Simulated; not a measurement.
# Cl12Cu8Cs4, a composed functional: a self-consistent calculation at fixed positions

Program: an electronic-structure code (development build), plane waves with its own PAW datasets. The cell is disordered. It was generated, and needn't be a real material.

## Input

Lengths are in Å, energies in eV and positions fractional. Keys for the starting density, mixing and convergence are left out.

```yaml
crystal:
  lattice:
    - [8.490192, -1.092471, 0.587612]
    - [0.775278, 8.753361, -1.234102]
    - [2.331029, 0.034069, 8.766805]
  atoms:
    - { symbol: Cl, position: [0.283671, 0.717869, 0.181697] }
    - { symbol: Cl, position: [0.604059, 0.386345, 0.86715] }
    - { symbol: Cl, position: [0.617324, 0.10696, 0.225061] }
    - { symbol: Cl, position: [0.189057, 0.0906, 0.299685] }
    - { symbol: Cl, position: [0.874638, 0.297457, 0.25053] }
    - { symbol: Cl, position: [0.674779, 0.323627, 0.559703] }
    - { symbol: Cl, position: [0.538086, 0.869743, 0.102053] }
    - { symbol: Cl, position: [0.748371, 0.804059, 0.213883] }
    - { symbol: Cu, position: [0.434162, 0.142434, 0.043155] }
    - { symbol: Cu, position: [0.075832, 0.500556, 0.333835] }
    - { symbol: Cu, position: [0.403674, 0.509163, 0.669824] }
    - { symbol: Cu, position: [0.409401, 0.771933, 0.879233] }
    - { symbol: Cu, position: [0.39478, 0.216985, 0.759966] }
    - { symbol: Cu, position: [0.715672, 0.6048, 0.681911] }
    - { symbol: Cu, position: [0.993599, 0.836519, 0.332737] }
    - { symbol: Cu, position: [0.905962, 0.540862, 0.964474] }
    - { symbol: Cs, position: [0.530626, 0.473083, 0.255279] }
    - { symbol: Cs, position: [0.057241, 0.010173, 0.987671] }
    - { symbol: Cs, position: [0.371851, 0.90066, 0.498221] }
    - { symbol: Cs, position: [0.754377, 0.008591, 0.700249] }
    - { symbol: Cl, position: [0.145673, 0.678765, 0.767964] }
    - { symbol: Cl, position: [0.15835, 0.381101, 0.963942] }
    - { symbol: Cl, position: [0.072857, 0.260032, 0.687927] }
    - { symbol: Cl, position: [0.013264, 0.711929, 0.574303] }
kpoints:
  mp_grid: { grid: [3, 2, 2], shift: [0.5, 0.5, 0.5] }
magnetization:
  spin_polarized: false
scf:
  occupations: { method: cold, width: 0.0248 }
  lower_state_search: "off"
hamiltonian:
  pseudopotentials: { kind: paw }
  xc: { exchange: pbe, correlation: lda }
basis:
  ecutwfc: 420
```

## Result

- Free energy: -89372.8103 eV per cell, -3723.8671 eV per atom (its zero depends on the PAW datasets)
- Energy extrapolated to zero smearing: -89372.8103 eV per cell
- Valence electrons: 272
- k-points at the start of the run: 6
- Spin: not polarised

Electrons near each atom are the smooth valence density's integral over a sphere (radii in Å: Cl 1.28, Cu 1.40, Cs 1.40). The spheres may overlap, only waves up to 11 Å⁻¹ are summed, and the values aren't ionic charges.

| Atom | Electrons |
|---|---|
| Cl 1 | 6.23 |
| Cl 2 | 6.20 |
| Cl 3 | 6.20 |
| Cl 4 | 6.18 |
| Cl 5 | 6.17 |
| Cl 6 | 6.18 |
| Cl 7 | 6.23 |
| Cl 8 | 6.23 |
| Cu 9 | 17.98 |
| Cu 10 | 17.93 |
| Cu 11 | 17.99 |
| Cu 12 | 18.02 |
| Cu 13 | 18.04 |
| Cu 14 | 18.03 |
| Cu 15 | 18.04 |
| Cu 16 | 17.88 |
| Cs 17 | 6.71 |
| Cs 18 | 6.72 |
| Cs 19 | 6.71 |
| Cs 20 | 6.71 |
| Cl 21 | 6.24 |
| Cl 22 | 6.18 |
| Cl 23 | 6.18 |
| Cl 24 | 6.24 |

Long-wave Fourier components of the smooth valence density, as its integral over the cell times exp(-iG·r), in electrons:

| h k l | d, Å | Re | Im |
|---|---|---|---|
| 0 1 0 | 8.821 | -30.9 | 15.2 |
| 0 0 1 | 8.553 | 18.0 | 19.8 |
| 1 0 0 | 8.128 | -14.8 | -17.2 |
| 1 0 1 | 7.127 | -17.9 | -51.7 |
| 0 1 -1 | 6.465 | 5.96 | 18.8 |
| 1 -1 0 | 6.022 | -8.45 | -35.1 |
| 1 1 0 | 5.934 | -24.7 | 12.6 |
| 0 1 1 | 5.860 | 19.0 | -38.8 |
| 1 -1 1 | 5.819 | -19.0 | 20.7 |
| 1 1 1 | 5.304 | -12.5 | -10.5 |
| 1 0 -1 | 5.135 | -24.3 | 36.9 |
| 1 1 -1 | 4.536 | -42.7 | -22.0 |
| 0 2 0 | 4.410 | 0.70 | -16.4 |
| 1 0 2 | 4.403 | 28.1 | 39.2 |

This state isn't known to be the ground state.
